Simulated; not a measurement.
# Bi2Se2Cl2, r2SCAN: a self-consistent calculation at fixed positions

Program: an electronic-structure code (development build), plane waves with its own PAW datasets. The cell is a known structure type with other elements put in, then strained and with its atoms displaced. It was generated, and needn't be a real material.

## Input

Lengths are in Å, energies in eV and positions fractional. Keys for the starting density, mixing and convergence are left out.

```yaml
crystal:
  lattice:
    - [4.292207, -0.013468, -0.018628]
    - [-0.013468, 4.237438, -0.07988]
    - [-0.035279, -0.151281, 7.759164]
  atoms:
    - { symbol: Bi, position: [0.053519, 0.531034, 0.192204] }
    - { symbol: Bi, position: [0.488678, 3.0e-05, 0.834862] }
    - { symbol: Se, position: [0.004151, 0.034804, 0.99814] }
    - { symbol: Se, position: [0.483955, 0.472242, 0.007628] }
    - { symbol: Cl, position: [0.054832, 0.540807, 0.645395] }
    - { symbol: Cl, position: [0.529758, 0.024502, 0.337416] }
kpoints:
  mp_grid: { grid: [4, 4, 3], shift: [0.5, 0.0, 0.5] }
magnetization:
  spin_polarized: false
scf:
  occupations: { method: fermi_dirac }
  lower_state_search: "off"
hamiltonian:
  pseudopotentials: { kind: paw }
  xc: r2scan
basis:
  ecutwfc: 500
```

## Result

- Free energy: -37944.1075 eV per cell, -6324.0179 eV per atom (its zero depends on the PAW datasets)
- Energy extrapolated to zero smearing: -37944.0944 eV per cell
- Valence electrons: 76
- k-points at the start of the run: 24
- Spin: not polarised

Electrons near each atom are the smooth valence density's integral over a sphere (radii in Å: Bi 1.40, Se 1.40, Cl 1.28). The spheres may overlap, only waves up to 11 Å⁻¹ are summed, and the values aren't ionic charges.

| Atom | Electrons |
|---|---|
| Bi 1 | 12.93 |
| Bi 2 | 13.07 |
| Se 3 | 15.64 |
| Se 4 | 15.75 |
| Cl 5 | 6.18 |
| Cl 6 | 6.19 |

Long-wave Fourier components of the smooth valence density, as the integral over the cell of the density times exp(-iG·r), in electrons:

| h k l | d, Å | Re | Im |
|---|---|---|---|
| 0 0 1 | 7.755 | 34.0 | -1.87 |
| 1 0 0 | 4.292 | -0.72 | -6.61 |
| 0 1 0 | 4.235 | 0.19 | -2.53 |
| 0 0 2 | 3.877 | 9.68 | 0.73 |
| 0 1 -1 | 3.778 | 1.66 | -14.9 |
| 1 0 -1 | 3.770 | -1.44 | 6.16 |
| 1 0 1 | 3.741 | -2.30 | -11.2 |
| 0 1 1 | 3.658 | 1.87 | 5.75 |
| 1 -1 0 | 3.025 | -1.08 | 2.27 |
| 1 1 0 | 3.005 | 0.28 | 6.92 |
| 0 1 -2 | 2.916 | -1.00 | -24.4 |
| 1 0 -2 | 2.890 | 2.01 | 16.8 |
| 1 0 2 | 2.864 | -3.76 | -15.1 |
| 1 -1 1 | 2.838 | 19.3 | 1.43 |

This state isn't known to be the ground state.
